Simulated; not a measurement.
# GaFe3, a composed functional: a self-consistent calculation at fixed positions

Program: an electronic-structure code (development build), plane waves with its own PAW datasets. The cell matches entry 1525230 of the Crystallography Open Database, at 1.035 times its volume per atom.

## Input

Lengths are in Å, energies in eV and positions fractional. Keys for the starting density, mixing and convergence are left out.

```yaml
crystal:
  lattice:
    - [3.74348737, 0.0, 0.0]
    - [0.0, 3.74348737, 0.0]
    - [0.0, 0.0, 3.74348737]
  atoms:
    - { symbol: Ga, position: [0.0, 0.0, 0.0], spin: 0.0 }
    - { symbol: Fe, position: [0.0, 0.5, 0.5], spin: 4.0 }
    - { symbol: Fe, position: [0.5, 0.0, 0.5], spin: -4.0 }
    - { symbol: Fe, position: [0.5, 0.5, 0.0], spin: -4.0 }
kpoints:
  mp_grid: { grid: [5, 5, 5], shift: [0.0, 0.0, 0.0] }
magnetization:
  spin_polarized: true
scf:
  occupations: { method: gaussian, width: 0.1963 }
hamiltonian:
  pseudopotentials: { kind: paw }
  xc:
    exchange: { pbe: { weight: 1.0, kappa: 1.137, mu: 0.2656 } }
    correlation: { pbe: 1.0 }
basis:
  ecutwfc: 420
```

## Result

- Free energy: -17310.5784 eV per cell, -4327.6446 eV per atom (its zero depends on the PAW datasets)
- Energy extrapolated to zero smearing: -17310.5592 eV per cell
- Valence electrons: 61
- k-points at the start of the run: 18
- Spin: collinear
- Total spin moment of the cell: about -7.2 μB

Electrons near each atom are the smooth valence density's integral over a sphere (radii in Å: Ga 1.40, Fe 1.40). The spheres may overlap, only waves up to 11 Å⁻¹ are summed, and the values aren't ionic charges. The spin moments are the program's own, from other spheres that don't overlap.

| Atom | Electrons | Spin moment, μB |
|---|---|---|
| Ga 1 | 12.34 | 0.12 |
| Fe 2 | 15.64 | -2.49 |
| Fe 3 | 15.64 | -2.49 |
| Fe 4 | 15.64 | -2.49 |

Long-wave Fourier components of the smooth valence density, as its integral over the cell times exp(-iG·r), in electrons:

| h k l | d, Å | Re | Im |
|---|---|---|---|
| 0 0 1 | 3.744 | -2.66 | 0.00 |
| 0 1 0 | 3.744 | -2.66 | 0.00 |
| 1 0 0 | 3.744 | -2.66 | 0.00 |
| 0 1 1 | 2.647 | -2.08 | 0.00 |
| 0 1 -1 | 2.647 | -2.08 | 0.00 |
| 1 0 1 | 2.647 | -2.08 | 0.00 |
| 1 0 -1 | 2.647 | -2.08 | 0.00 |
| 1 1 0 | 2.647 | -2.08 | 0.00 |
| 1 -1 0 | 2.647 | -2.08 | 0.00 |
| 1 1 1 | 2.161 | 34.3 | 0.00 |
| 1 1 -1 | 2.161 | 34.3 | 0.00 |
| 1 -1 1 | 2.161 | 34.3 | 0.00 |
| 1 -1 -1 | 2.161 | 34.3 | 0.00 |
| 0 0 2 | 1.872 | 30.0 | 0.00 |

This state isn't known to be the ground state.
